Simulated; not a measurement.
# Cd2Ca2, PBE: a self-consistent calculation at fixed positions

Program: an electronic-structure code (development build), plane waves with its own PAW datasets. The cell is a known structure type with other elements put in, then strained and with its atoms displaced. It was generated, and needn't be a real material.

## Input

Lengths are in Å, energies in eV and positions fractional. Keys for the starting density, mixing and convergence are left out.

```yaml
crystal:
  lattice:
    - [4.347957, -0.008792, 0.00108]
    - [2.186348, -6.096469, 0.016427]
    - [-0.001231, 0.01287, -4.972087]
  atoms:
    - { symbol: Cd, position: [0.494374, 0.157866, 0.983107] }
    - { symbol: Cd, position: [0.557952, 0.89056, 0.476344] }
    - { symbol: Ca, position: [0.114769, 0.62589, 0.977355] }
    - { symbol: Ca, position: [0.863719, 0.31782, 0.519449] }
kpoints:
  mp_grid: { grid: [5, 3, 4], shift: [0.0, 0.5, 0.5] }
magnetization:
  spin_polarized: false
scf:
  occupations: { method: fermi_dirac }
  lower_state_search: "off"
hamiltonian:
  pseudopotentials: { kind: paw }
  xc: pbe
basis:
  ecutwfc: 420
```

## Result

- Free energy: -20143.2433 eV per cell, -5035.8108 eV per atom (its zero depends on the PAW datasets)
- Energy extrapolated to zero smearing: -20143.1821 eV per cell
- Valence electrons: 60
- k-points at the start of the run: 30
- Spin: not polarised

Electrons near each atom are the smooth valence density's integral over a sphere (radii in Å: Cd 1.40, Ca 1.40). The spheres may overlap, only waves up to 11 Å⁻¹ are summed, and the values aren't ionic charges.

| Atom | Electrons |
|---|---|
| Cd 1 | 18.76 |
| Cd 2 | 18.69 |
| Ca 3 | 8.36 |
| Ca 4 | 8.36 |

Long-wave Fourier components of the smooth valence density, as its integral over the cell times exp(-iG·r), in electrons:

| h k l | d, Å | Re | Im |
|---|---|---|---|
| 0 1 0 | 6.092 | 14.4 | -5.32 |
| 0 0 1 | 4.972 | 0.06 | 1.30 |
| 1 1 0 | 4.100 | -21.8 | 8.59 |
| 1 0 0 | 4.090 | -21.2 | 5.77 |
| 0 1 -1 | 3.862 | -8.24 | -10.1 |
| 0 1 1 | 3.842 | -2.39 | -13.9 |
| 1 1 -1 | 3.167 | 4.42 | 25.3 |
| 1 0 1 | 3.160 | 0.39 | -12.0 |
| 1 1 1 | 3.160 | 0.32 | 27.9 |
| 1 0 -1 | 3.156 | -1.22 | -15.0 |
| 0 2 0 | 3.046 | -6.71 | -0.46 |
| 1 2 0 | 2.974 | -11.3 | -3.06 |
| 1 -1 0 | 2.962 | -24.2 | 1.32 |
| 0 2 -1 | 2.603 | -7.10 | -29.8 |

This state isn't known to be the ground state.
